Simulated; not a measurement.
# PdO6Sm3, r2SCAN +U: a self-consistent calculation at fixed positions

Program: an electronic-structure code (development build), plane waves with its own PAW datasets. The cell is a known structure type with other elements put in, then strained and with its atoms displaced. It was generated, and needn't be a real material.

## Input

Lengths are in Å, energies in eV and positions fractional. Keys for the starting density, mixing and convergence are left out.

```yaml
crystal:
  lattice:
    - [3.686181, -0.027099, 0.013017]
    - [-0.120828, 5.611543, -0.150241]
    - [-1.546563, -0.309372, 6.896664]
  atoms:
    - { symbol: Pd, position: [0.050585, 0.976698, 0.034188] }
    - { symbol: O, position: [0.14867, 0.769844, 0.793733] }
    - { symbol: O, position: [0.869616, 0.21264, 0.226785] }
    - { symbol: O, position: [0.134404, 0.309488, 0.875419] }
    - { symbol: O, position: [0.855728, 0.681599, 0.099881] }
    - { symbol: Sm, position: [0.985095, 0.989078, 0.517137] }
    - { symbol: Sm, position: [0.399223, 0.488506, 0.229408] }
    - { symbol: Sm, position: [0.59953, 0.570909, 0.773726] }
    - { symbol: O, position: [0.474073, 0.706028, 0.47337] }
    - { symbol: O, position: [0.464302, 0.235664, 0.53472] }
kpoints:
  mp_grid: { grid: [5, 3, 3], shift: [0.0, 0.5, 0.0] }
magnetization:
  spin_polarized: false
scf:
  occupations: { method: fermi_dirac }
hamiltonian:
  pseudopotentials: { kind: paw }
  xc: r2scan
  hubbard:
    projectors: all-electron-ortho-atomic
    sites:
      - { species: Pd, l: d, u_eff: 1.99 }
      - { species: Sm, l: f, u_eff: 7.48 }
basis:
  ecutwfc: 500
```

## Result

- Free energy: -35158.5211 eV per cell, -3515.8521 eV per atom (its zero depends on the PAW datasets)
- Energy extrapolated to zero smearing: -35158.3675 eV per cell
- Valence electrons: 102
- k-points at the start of the run: 23
- Spin: not polarised

Electrons near each atom are the smooth valence density's integral over a sphere (radii in Å: Pd 1.40, O 0.95, Sm 1.40). The spheres may overlap, only waves up to 11 Å⁻¹ are summed, and the values aren't ionic charges.

| Atom | Electrons |
|---|---|
| Pd 1 | 17.47 |
| O 2 | 5.81 |
| O 3 | 5.65 |
| O 4 | 5.56 |
| O 5 | 5.77 |
| Sm 6 | 13.68 |
| Sm 7 | 13.83 |
| Sm 8 | 13.86 |
| O 9 | 5.81 |
| O 10 | 5.68 |

Eigenvalues of the Hubbard occupation matrices (for one spin):

- Pd 1 4d: 0.49 0.95 0.97 0.98 0.99
- Sm 6 4f: 0.00 0.01 0.01 0.01 0.58 1.00 1.00
- Sm 7 4f: 0.00 0.01 0.01 0.01 0.53 1.00 1.00
- Sm 8 4f: 0.01 0.01 0.01 0.02 0.48 1.00 1.00

Long-wave Fourier components of the smooth valence density, as its integral over the cell times exp(-iG·r), in electrons:

| h k l | d, Å | Re | Im |
|---|---|---|---|
| 0 0 1 | 6.891 | 5.99 | -1.23 |
| 0 1 0 | 5.598 | 0.47 | 7.40 |
| 0 1 -1 | 4.509 | 4.86 | 4.18 |
| 0 1 1 | 4.197 | -9.21 | 2.07 |
| 1 0 0 | 3.597 | 8.95 | -5.31 |
| 1 0 -1 | 3.517 | 15.7 | -1.07 |
| 0 0 2 | 3.446 | 4.18 | -6.09 |
| 1 -1 0 | 3.088 | 35.0 | -1.27 |
| 0 1 -2 | 3.035 | 31.2 | 8.04 |
| 1 -1 -1 | 2.986 | -3.86 | -5.11 |
| 1 1 -1 | 2.970 | -9.42 | 1.18 |
| 1 1 0 | 2.967 | 30.0 | -2.78 |
| 1 0 1 | 2.938 | 14.9 | -3.98 |
| 0 1 2 | 2.843 | 30.9 | -5.95 |

This state isn't known to be the ground state.
